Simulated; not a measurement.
# F6BiVCs2, r2SCAN: a self-consistent calculation at fixed positions

Program: an electronic-structure code (development build), plane waves with its own PAW datasets. The cell is a slab in vacuum. It was generated, and needn't be a real material.

## Input

Lengths are in Å, energies in eV and positions fractional. Keys for the starting density, mixing and convergence are left out.

```yaml
crystal:
  lattice:
    - [6.349471, 0.0, 0.0]
    - [-0.152173, 6.701361, 0.0]
    - [0.0, 0.0, 13.484881]
  atoms:
    - { symbol: F, position: [0.859162, 0.838, 0.269626] }
    - { symbol: F, position: [0.08814, 0.114094, 0.074204] }
    - { symbol: F, position: [0.445671, 0.39052, 0.273128] }
    - { symbol: F, position: [0.634569, 0.591349, 0.120713] }
    - { symbol: F, position: [0.850581, 0.371788, 0.257014] }
    - { symbol: F, position: [0.435197, 0.833373, 0.272136] }
    - { symbol: Bi, position: [0.156758, 0.076168, 0.273388] }
    - { symbol: V, position: [0.669966, 0.615436, 0.253435] }
    - { symbol: Cs, position: [0.620373, 0.081824, 0.105132] }
    - { symbol: Cs, position: [0.127333, 0.603281, 0.103787] }
kpoints:
  mp_grid: { grid: [3, 3, 1], shift: [0.5, 0.0, 0.0] }
magnetization:
  spin_polarized: false
scf:
  occupations: { method: fermi_dirac }
  lower_state_search: "off"
hamiltonian:
  pseudopotentials: { kind: paw }
  xc: r2scan
basis:
  ecutwfc: 500
```

## Result

- Free energy: -31563.1952 eV per cell, -3156.3195 eV per atom (its zero depends on the PAW datasets)
- Energy extrapolated to zero smearing: -31562.9850 eV per cell
- Valence electrons: 88
- k-points at the start of the run: 5
- Spin: not polarised

Electrons near each atom are the smooth valence density's integral over a sphere (radii in Å: F 0.96, Bi 1.40, V 1.40, Cs 1.40). The spheres may overlap, only waves up to 11 Å⁻¹ are summed, and the values aren't ionic charges.

| Atom | Electrons |
|---|---|
| F 1 | 6.73 |
| F 2 | 6.65 |
| F 3 | 6.68 |
| F 4 | 6.76 |
| F 5 | 6.70 |
| F 6 | 6.70 |
| Bi 7 | 12.51 |
| V 8 | 12.59 |
| Cs 9 | 6.68 |
| Cs 10 | 6.68 |

Long-wave Fourier components of the smooth valence density, as its integral over the cell times exp(-iG·r), in electrons:

| h k l | d, Å | Re | Im |
|---|---|---|---|
| 0 0 1 | 13.485 | 19.0 | -72.7 |
| 0 0 2 | 6.742 | -41.9 | -15.6 |
| 0 1 0 | 6.701 | -0.10 | 3.83 |
| 1 0 0 | 6.348 | -1.58 | 6.24 |
| 0 1 1 | 6.001 | 4.49 | 1.00 |
| 0 1 -1 | 6.001 | -5.42 | -2.50 |
| 1 0 1 | 5.743 | 9.04 | 4.88 |
| 1 0 -1 | 5.743 | -4.96 | -2.12 |
| 0 1 2 | 4.753 | 4.72 | -2.90 |
| 0 1 -2 | 4.753 | 3.43 | -9.81 |
| 1 -1 0 | 4.662 | 22.2 | -7.36 |
| 1 0 2 | 4.622 | 10.1 | -8.14 |
| 1 0 -2 | 4.622 | 2.35 | -7.25 |
| 1 1 0 | 4.557 | 1.26 | -24.2 |

This state isn't known to be the ground state.
